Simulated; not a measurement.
# Ru4Tl4Mg3Sr3, PBE: a self-consistent calculation at fixed positions

Program: an electronic-structure code (development build), plane waves with its own PAW datasets. The cell is a stack of two films. It was generated, and needn't be a real material.

## Input

Lengths are in Å, energies in eV and positions fractional. Keys for the starting density, mixing and convergence are left out.

```yaml
crystal:
  lattice:
    - [3.888685, 0.008587, 0.019266]
    - [0.008587, 3.899781, 0.021309]
    - [0.114215, 0.126328, 23.010604]
  atoms:
    - { symbol: Ru, position: [0.392166, 0.196338, 0.061539] }
    - { symbol: Ru, position: [0.906283, 0.717701, 0.175137] }
    - { symbol: Ru, position: [0.419988, 0.21494, 0.309122] }
    - { symbol: Ru, position: [0.973315, 0.658859, 0.409317] }
    - { symbol: Tl, position: [0.976646, 0.682095, 0.054251] }
    - { symbol: Tl, position: [0.48294, 0.190329, 0.170822] }
    - { symbol: Tl, position: [0.992101, 0.680916, 0.297529] }
    - { symbol: Tl, position: [0.427977, 0.206495, 0.418088] }
    - { symbol: Mg, position: [0.338254, 0.769164, 0.538823] }
    - { symbol: Mg, position: [0.271168, 0.787304, 0.709781] }
    - { symbol: Mg, position: [0.26549, 0.84832, 0.872373] }
    - { symbol: Sr, position: [0.81228, 0.308058, 0.615473] }
    - { symbol: Sr, position: [0.839277, 0.341685, 0.779723] }
    - { symbol: Sr, position: [0.875422, 0.273229, 0.955754] }
kpoints:
  mp_grid: { grid: [5, 5, 1], shift: [0.0, 0.5, 0.0] }
magnetization:
  spin_polarized: false
scf:
  occupations: { method: fermi_dirac }
  lower_state_search: "off"
hamiltonian:
  pseudopotentials: { kind: paw }
  xc: pbe
basis:
  ecutwfc: 420
```

## Result

- Free energy: -85683.8149 eV per cell, -6120.2725 eV per atom (its zero depends on the PAW datasets)
- Energy extrapolated to zero smearing: -85683.5156 eV per cell
- Valence electrons: 176
- k-points at the start of the run: 13
- Spin: not polarised

Electrons near each atom are the smooth valence density's integral over a sphere (radii in Å: Ru 1.40, Tl 1.40, Mg 1.40, Sr 1.40). The spheres may overlap, only waves up to 11 Å⁻¹ are summed, and the values aren't ionic charges.

| Atom | Electrons |
|---|---|
| Ru 1 | 15.18 |
| Ru 2 | 15.03 |
| Ru 3 | 15.07 |
| Ru 4 | 15.02 |
| Tl 5 | 11.61 |
| Tl 6 | 11.57 |
| Tl 7 | 11.57 |
| Tl 8 | 11.57 |
| Mg 9 | 8.84 |
| Mg 10 | 8.97 |
| Mg 11 | 8.92 |
| Sr 12 | 8.10 |
| Sr 13 | 8.14 |
| Sr 14 | 8.19 |

Long-wave Fourier components of the smooth valence density, as its integral over the cell times exp(-iG·r), in electrons:

| h k l | d, Å | Re | Im |
|---|---|---|---|
| 0 0 1 | 23.009 | 4.76 | -39.6 |
| 0 0 2 | 11.504 | -3.85 | 0.12 |
| 0 0 3 | 7.670 | 8.57 | -20.9 |
| 0 0 4 | 5.752 | -12.5 | -5.65 |
| 0 0 5 | 4.602 | 4.17 | 0.50 |
| 0 1 0 | 3.900 | -2.93 | 3.51 |
| 1 0 0 | 3.889 | 6.49 | -15.2 |
| 0 1 1 | 3.852 | 1.96 | -5.25 |
| 1 0 1 | 3.840 | 6.88 | 5.84 |
| 0 1 -1 | 3.838 | 10.1 | -11.0 |
| 0 0 6 | 3.835 | -6.99 | -13.1 |
| 1 0 -1 | 3.828 | 2.68 | 2.78 |
| 0 1 2 | 3.705 | 2.04 | -5.03 |
| 1 0 2 | 3.695 | 5.77 | 0.72 |

This state isn't known to be the ground state.
